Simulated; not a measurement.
# Ba3Ca4O9, PBE: a self-consistent calculation at fixed positions

Program: an electronic-structure code (development build), plane waves with its own PAW datasets. The cell is a known structure type with other elements put in, then strained and with its atoms displaced. It was generated, and needn't be a real material.

## Input

Lengths are in Å, energies in eV and positions fractional. Keys for the starting density, mixing and convergence are left out.

```yaml
crystal:
  lattice:
    - [3.059522, 5.407535, -0.001342]
    - [-2.988215, 5.366366, 0.040872]
    - [-0.081763, -3.559947, 8.452522]
  atoms:
    - { symbol: Ba, position: [0.003345, 0.001639, 0.0025] }
    - { symbol: Ba, position: [0.162762, 0.164436, 0.491736] }
    - { symbol: Ba, position: [0.568693, 0.58948, 0.735371] }
    - { symbol: Ca, position: [0.412478, 0.436254, 0.271402] }
    - { symbol: Ca, position: [0.870983, 0.865697, 0.595951] }
    - { symbol: Ca, position: [0.733042, 0.742891, 0.212904] }
    - { symbol: Ca, position: [0.307074, 0.296903, 0.909596] }
    - { symbol: O, position: [0.145014, 0.0156, 0.750354] }
    - { symbol: O, position: [0.578768, 0.141791, 0.743842] }
    - { symbol: O, position: [0.01671, 0.583119, 0.742054] }
    - { symbol: O, position: [0.12707, 0.572533, 0.409716] }
    - { symbol: O, position: [0.716687, 0.128952, 0.413791] }
    - { symbol: O, position: [0.563764, 0.718055, 0.408289] }
    - { symbol: O, position: [0.034037, 0.437896, 0.085826] }
    - { symbol: O, position: [0.607515, 0.045145, 0.088827] }
    - { symbol: O, position: [0.423984, 0.615525, 0.081036] }
kpoints:
  mp_grid: { grid: [4, 4, 2], shift: [0.5, 0.5, 0.0] }
magnetization:
  spin_polarized: false
scf:
  occupations: { method: gaussian, width: 0.0625 }
  lower_state_search: "off"
hamiltonian:
  pseudopotentials: { kind: paw }
  xc: pbe
basis:
  ecutwfc: 420
```

## Result

- Free energy: -30235.4643 eV per cell, -1889.7165 eV per atom (its zero depends on the PAW datasets)
- Energy extrapolated to zero smearing: -30235.4286 eV per cell
- Valence electrons: 124
- k-points at the start of the run: 16
- Spin: not polarised

Electrons near each atom are the smooth valence density's integral over a sphere (radii in Å: Ba 1.40, Ca 1.40, O 0.95). The spheres may overlap, only waves up to 11 Å⁻¹ are summed, and the values aren't ionic charges.

| Atom | Electrons |
|---|---|
| Ba 1 | 7.42 |
| Ba 2 | 7.39 |
| Ba 3 | 7.35 |
| Ca 4 | 8.82 |
| Ca 5 | 8.88 |
| Ca 6 | 8.81 |
| Ca 7 | 8.79 |
| O 8 | 5.58 |
| O 9 | 5.56 |
| O 10 | 5.56 |
| O 11 | 5.53 |
| O 12 | 5.51 |
| O 13 | 5.52 |
| O 14 | 5.55 |
| O 15 | 5.56 |
| O 16 | 5.55 |

Long-wave Fourier components of the smooth valence density, as its integral over the cell times exp(-iG·r), in electrons:

| h k l | d, Å | Re | Im |
|---|---|---|---|
| 0 0 1 | 8.465 | 0.03 | -0.63 |
| 1 1 -1 | 5.261 | -3.36 | -1.98 |
| 1 0 0 | 5.183 | -3.03 | 0.07 |
| 0 1 0 | 5.151 | -2.28 | 2.73 |
| 1 1 0 | 4.972 | -8.62 | 17.1 |
| 1 0 -1 | 4.909 | -9.25 | -17.1 |
| 0 1 -1 | 4.819 | -8.97 | -17.7 |
| 0 0 2 | 4.232 | -3.35 | -2.71 |
| 1 1 -2 | 4.092 | 1.98 | -4.18 |
| 0 1 1 | 4.074 | 2.54 | 4.02 |
| 1 0 1 | 4.053 | 1.62 | 3.32 |
| 1 1 1 | 3.709 | 0.06 | 0.67 |
| 1 0 -2 | 3.684 | -0.06 | -0.39 |
| 0 1 -2 | 3.620 | -0.11 | -2.17 |

This state isn't known to be the ground state.
